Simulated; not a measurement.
# Os2O4, a composed functional: a self-consistent calculation at fixed positions

Program: an electronic-structure code (development build), plane waves with its own PAW datasets. The cell is strained, with displaced atoms. It was generated, and needn't be a real material.

## Input

Lengths are in Å, energies in eV and positions fractional. Keys for the starting density, mixing and convergence are left out.

```yaml
crystal:
  lattice:
    - [4.40592, -0.058772, -0.116916]
    - [-0.058772, 4.519035, 0.023224]
    - [-0.082716, 0.01643, 3.202223]
  atoms:
    - { symbol: Os, position: [0.993259, 0.995849, 0.961918] }
    - { symbol: Os, position: [0.519041, 0.497958, 0.482653] }
    - { symbol: O, position: [0.289126, 0.328282, 0.024975] }
    - { symbol: O, position: [0.202461, 0.825908, 0.512849] }
    - { symbol: O, position: [0.7072, 0.710421, 0.99459] }
    - { symbol: O, position: [0.80223, 0.203571, 0.503086] }
kpoints:
  mp_grid: { grid: [4, 4, 6], shift: [0.5, 0.0, 0.0] }
magnetization:
  spin_polarized: false
scf:
  occupations: { method: fermi_dirac }
  lower_state_search: "off"
hamiltonian:
  pseudopotentials: { kind: paw }
  xc:
    exchange: { pbe: { weight: 1.0, kappa: 1.001, mu: 0.2306 } }
    correlation: pbe
basis:
  ecutwfc: 420
```

## Result

- Free energy: -25083.7600 eV per cell, -4180.6267 eV per atom (its zero depends on the PAW datasets)
- Energy extrapolated to zero smearing: -25083.7065 eV per cell
- Valence electrons: 56
- k-points at the start of the run: 48
- Spin: not polarised

Electrons near each atom are the smooth valence density's integral over a sphere (radii in Å: Os 1.40, O 0.95). The spheres may overlap, only waves up to 11 Å⁻¹ are summed, and the values aren't ionic charges.

| Atom | Electrons |
|---|---|
| Os 1 | 15.78 |
| Os 2 | 15.50 |
| O 3 | 5.80 |
| O 4 | 5.76 |
| O 5 | 5.89 |
| O 6 | 5.86 |

Long-wave Fourier components of the smooth valence density, as its integral over the cell times exp(-iG·r), in electrons:

| h k l | d, Å | Re | Im |
|---|---|---|---|
| 0 1 0 | 4.518 | 0.13 | 0.26 |
| 1 0 0 | 4.400 | 0.62 | 1.79 |
| 0 0 1 | 3.199 | -0.30 | 1.12 |
| 1 -1 0 | 3.194 | 20.9 | -0.47 |
| 1 1 0 | 3.112 | 20.1 | -0.49 |
| 1 0 -1 | 2.654 | 11.3 | -3.52 |
| 0 1 1 | 2.622 | 8.42 | 4.09 |
| 0 1 -1 | 2.599 | 10.2 | -2.13 |
| 1 0 1 | 2.526 | 9.65 | 2.24 |
| 1 -1 -1 | 2.312 | 12.1 | 2.22 |
| 1 1 -1 | 2.265 | -12.8 | 0.96 |
| 0 2 0 | 2.259 | 2.78 | 2.66 |
| 1 -1 1 | 2.212 | 11.8 | 2.33 |
| 2 0 0 | 2.200 | 0.64 | -0.90 |

This state isn't known to be the ground state.
